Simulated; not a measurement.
# Rh4Fe4, PBE: a self-consistent calculation at fixed positions

Program: an electronic-structure code (development build), plane waves with its own PAW datasets. The cell is strained, with displaced atoms. It was generated, and needn't be a real material.

## Input

Lengths are in Å, energies in eV and positions fractional. Keys for the starting density, mixing and convergence are left out.

```yaml
crystal:
  lattice:
    - [5.959859, 0.002191, 0.025649]
    - [0.002191, 5.926207, -0.07725]
    - [0.012825, -0.038625, 3.036916]
  atoms:
    - { symbol: Rh, position: [0.245733, 0.257416, 0.531085] }
    - { symbol: Rh, position: [0.244264, 0.715804, 0.451493] }
    - { symbol: Rh, position: [0.772435, 0.216933, 0.55671] }
    - { symbol: Rh, position: [0.780736, 0.805962, 0.512266] }
    - { symbol: Fe, position: [0.988365, 0.977284, 0.017556] }
    - { symbol: Fe, position: [0.015099, 0.482101, 0.083771] }
    - { symbol: Fe, position: [0.517811, 0.016797, 0.015571] }
    - { symbol: Fe, position: [0.479404, 0.517645, 0.004205] }
kpoints:
  mp_grid: { grid: [3, 3, 6], shift: [0.0, 0.0, 0.0] }
magnetization:
  spin_polarized: false
scf:
  occupations: { method: fermi_dirac }
  lower_state_search: "off"
hamiltonian:
  pseudopotentials: { kind: paw }
  xc: pbe
basis:
  ecutwfc: 420
```

## Result

- Free energy: -43528.0966 eV per cell, -5441.0121 eV per atom (its zero depends on the PAW datasets)
- Energy extrapolated to zero smearing: -43527.7268 eV per cell
- Valence electrons: 132
- k-points at the start of the run: 28
- Spin: not polarised

Electrons near each atom are the smooth valence density's integral over a sphere (radii in Å: Rh 1.40, Fe 1.40). The spheres may overlap, only waves up to 11 Å⁻¹ are summed, and the values aren't ionic charges.

| Atom | Electrons |
|---|---|
| Rh 1 | 16.39 |
| Rh 2 | 16.52 |
| Rh 3 | 16.51 |
| Rh 4 | 16.67 |
| Fe 5 | 16.43 |
| Fe 6 | 16.05 |
| Fe 7 | 15.85 |
| Fe 8 | 15.80 |

Long-wave Fourier components of the smooth valence density, as the integral over the cell of the density times exp(-iG·r), in electrons:

| h k l | d, Å | Re | Im |
|---|---|---|---|
| 1 0 0 | 5.960 | 6.02 | -0.99 |
| 0 1 0 | 5.925 | 4.30 | -0.43 |
| 1 1 0 | 4.204 | 1.48 | 17.1 |
| 1 -1 0 | 4.200 | 0.67 | 15.0 |
| 0 0 1 | 3.036 | 2.66 | -5.06 |
| 2 0 0 | 2.980 | 3.35 | 5.55 |
| 0 2 0 | 2.962 | 6.31 | 0.00 |
| 0 1 -1 | 2.731 | -8.41 | -4.12 |
| 1 0 1 | 2.715 | -10.6 | -4.69 |
| 1 0 -1 | 2.696 | 0.38 | 4.63 |
| 0 1 1 | 2.674 | 5.30 | 5.72 |
| 2 1 0 | 2.663 | -3.97 | 1.74 |
| 2 -1 0 | 2.661 | -0.69 | -0.82 |
| 1 2 0 | 2.654 | -8.67 | 12.4 |

This state isn't known to be the ground state. Spin polarisation was switched off, and a magnetic state may lie much lower.
